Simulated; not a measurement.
# Cu2Ag2S2, PBE0: a self-consistent calculation at fixed positions

Program: an electronic-structure code (development build), plane waves with its own PAW datasets. The cell is a known structure type with other elements put in, then strained and with its atoms displaced. It was generated, and needn't be a real material.

## Input

Lengths are in Å, energies in eV and positions fractional. Keys for the starting density, mixing and convergence are left out.

```yaml
crystal:
  lattice:
    - [4.16731, -0.040117, 0.004989]
    - [-0.039775, 3.973601, -0.005293]
    - [0.007669, -0.008206, 6.256014]
  atoms:
    - { symbol: Cu, position: [0.22058, 0.723328, 0.092793], spin: 1.0 }
    - { symbol: Cu, position: [0.73695, 0.260535, 0.916002], spin: 1.0 }
    - { symbol: Ag, position: [0.240218, 0.222215, 0.426839], spin: 0.0 }
    - { symbol: Ag, position: [0.799261, 0.754144, 0.543684], spin: 0.0 }
    - { symbol: S, position: [0.250737, 0.248833, 0.891241], spin: 0.0 }
    - { symbol: S, position: [0.725924, 0.786615, 0.150402], spin: 0.0 }
kpoints:
  mp_grid: { grid: [3, 3, 2], shift: [0, 0, 0] }
magnetization:
  spin_polarized: true
scf:
  occupations: { method: fermi_dirac }
hamiltonian:
  pseudopotentials: { kind: paw }
  xc: pbe0
basis:
  ecutwfc: 420
```

## Result

The hybrid ran on the mesh above. Its free energy and density were then corrected to a 4×5×3 mesh, by adding the change that a PBE run showed between the two meshes.

- Free energy: -30239.1349 eV per cell, -5039.8558 eV per atom (its zero depends on the PAW datasets)
- Valence electrons: 88
- k-points at the start of the run: 10
- Spin: collinear
- Total spin moment of the cell: about -0.1 μB

Electrons near each atom are the smooth valence density's integral over a sphere (radii in Å: Cu 1.40, Ag 1.40, S 1.32). The spheres may overlap, only waves up to 11 Å⁻¹ are summed, and the values aren't ionic charges. The spin moments are the program's own, from other spheres that don't overlap.

| Atom | Electrons | Spin moment, μB |
|---|---|---|
| Cu 1 | 19.11 | -0.02 |
| Cu 2 | 19.05 | -0.03 |
| Ag 3 | 17.88 | 0.00 |
| Ag 4 | 17.98 | 0.00 |
| S 5 | 5.69 | -0.02 |
| S 6 | 5.62 | -0.02 |

Long-wave Fourier components of the smooth valence density, as the integral over the cell of the density times exp(-iG·r), in electrons:

| h k l | d, Å | Re | Im |
|---|---|---|---|
| 0 0 1 | 6.256 | 5.11 | -4.68 |
| 1 0 0 | 4.167 | 6.62 | -0.55 |
| 0 1 0 | 3.973 | 0.10 | -0.11 |
| 1 0 1 | 3.472 | -25.0 | -1.40 |
| 1 0 -1 | 3.464 | 17.2 | 0.73 |
| 0 1 -1 | 3.358 | -15.9 | -1.70 |
| 0 1 1 | 3.350 | 5.77 | -2.94 |
| 0 0 2 | 3.128 | 31.8 | 2.94 |
| 1 -1 0 | 2.904 | 0.23 | -6.32 |
| 1 1 0 | 2.848 | -0.39 | 6.50 |
| 1 -1 1 | 2.638 | -39.4 | 1.09 |
| 1 -1 -1 | 2.631 | -43.0 | 4.29 |
| 1 1 -1 | 2.592 | 39.4 | 0.84 |
| 1 1 1 | 2.591 | 40.2 | 5.17 |

This state isn't known to be the ground state. The atoms' spin moments are those before the correction to the finer mesh.
